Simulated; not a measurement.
# C8Cu4Rb4, r2SCAN: a self-consistent calculation at fixed positions

Program: an electronic-structure code (development build), plane waves with its own PAW datasets. The cell is a slab in vacuum. It was generated, and needn't be a real material.

## Input

Lengths are in Å, energies in eV and positions fractional. Keys for the starting density, mixing and convergence are left out.

```yaml
crystal:
  lattice:
    - [4.427371, 0.0, 0.0]
    - [-0.005426, -4.912171, 0.0]
    - [0.0, 0.0, 32.50285092]
  atoms:
    - { symbol: C, position: [0.975842, 0.373682, 0.26292859] }
    - { symbol: C, position: [0.99123, 0.413602, 0.39824385] }
    - { symbol: C, position: [0.982108, 0.423139, 0.53305961] }
    - { symbol: C, position: [0.990041, 0.460686, 0.66863026] }
    - { symbol: C, position: [0.990515, 0.625061, 0.26151552] }
    - { symbol: C, position: [0.001706, 0.670499, 0.39716504] }
    - { symbol: C, position: [0.008131, 0.657649, 0.53537403] }
    - { symbol: C, position: [0.978927, 0.705163, 0.67281406] }
    - { symbol: Cu, position: [0.990586, 0.009431, 0.26278399] }
    - { symbol: Cu, position: [0.996465, 0.034311, 0.39856026] }
    - { symbol: Cu, position: [0.990853, 0.062179, 0.53124939] }
    - { symbol: Cu, position: [0.010447, 0.065564, 0.67218593] }
    - { symbol: Rb, position: [0.51935, 0.507864, 0.32833611] }
    - { symbol: Rb, position: [0.48965, 0.561321, 0.46751594] }
    - { symbol: Rb, position: [0.51409, 0.545177, 0.60363304] }
    - { symbol: Rb, position: [0.493371, 0.586087, 0.73848448] }
kpoints:
  mp_grid: { grid: [4, 4, 1], shift: [0.0, 0.0, 0.0] }
magnetization:
  spin_polarized: false
scf:
  occupations: { method: fermi_dirac }
  lower_state_search: "off"
hamiltonian:
  pseudopotentials: { kind: paw }
  xc: r2scan
efield:
  axis: 3
  dipole_correction: true
basis:
  ecutwfc: 500
```

## Result

- Free energy: -41643.3669 eV per cell, -2602.7104 eV per atom (its zero depends on the PAW datasets)
- Energy extrapolated to zero smearing: -41643.3043 eV per cell
- Valence electrons: 144
- k-points at the start of the run: 10
- Spin: not polarised

Electrons near each atom are the smooth valence density's integral over a sphere (radii in Å: C 1.06, Cu 1.40, Rb 1.40). The spheres may overlap, only waves up to 11 Å⁻¹ are summed, and the values aren't ionic charges.

| Atom | Electrons |
|---|---|
| C 1 | 4.37 |
| C 2 | 4.28 |
| C 3 | 4.65 |
| C 4 | 4.37 |
| C 5 | 4.28 |
| C 6 | 4.35 |
| C 7 | 4.49 |
| C 8 | 4.51 |
| Cu 9 | 18.94 |
| Cu 10 | 19.05 |
| Cu 11 | 18.91 |
| Cu 12 | 18.96 |
| Rb 13 | 7.45 |
| Rb 14 | 7.43 |
| Rb 15 | 7.43 |
| Rb 16 | 7.43 |

Long-wave Fourier components of the smooth valence density, as its integral over the cell times exp(-iG·r), in electrons:

| h k l | d, Å | Re | Im |
|---|---|---|---|
| 0 0 1 | 32.503 | -83.5 | -9.17 |
| 0 0 2 | 16.251 | -12.0 | -1.94 |
| 0 0 3 | 10.834 | 26.0 | 8.93 |
| 0 0 4 | 8.126 | 13.8 | 8.21 |
| 0 0 5 | 6.501 | -17.6 | -14.6 |
| 0 0 6 | 5.417 | -9.80 | -22.4 |
| 0 1 0 | 4.912 | 22.4 | -5.21 |
| 0 1 1 | 4.857 | -13.6 | -4.38 |
| 0 1 -1 | 4.857 | -11.3 | 14.5 |
| 0 1 2 | 4.702 | -5.09 | -3.63 |
| 0 1 -2 | 4.702 | -0.95 | -2.14 |
| 0 0 7 | 4.643 | 8.67 | 64.3 |
| 0 1 3 | 4.474 | 8.02 | 5.84 |
| 0 1 -3 | 4.474 | 0.43 | -8.33 |

This state isn't known to be the ground state.
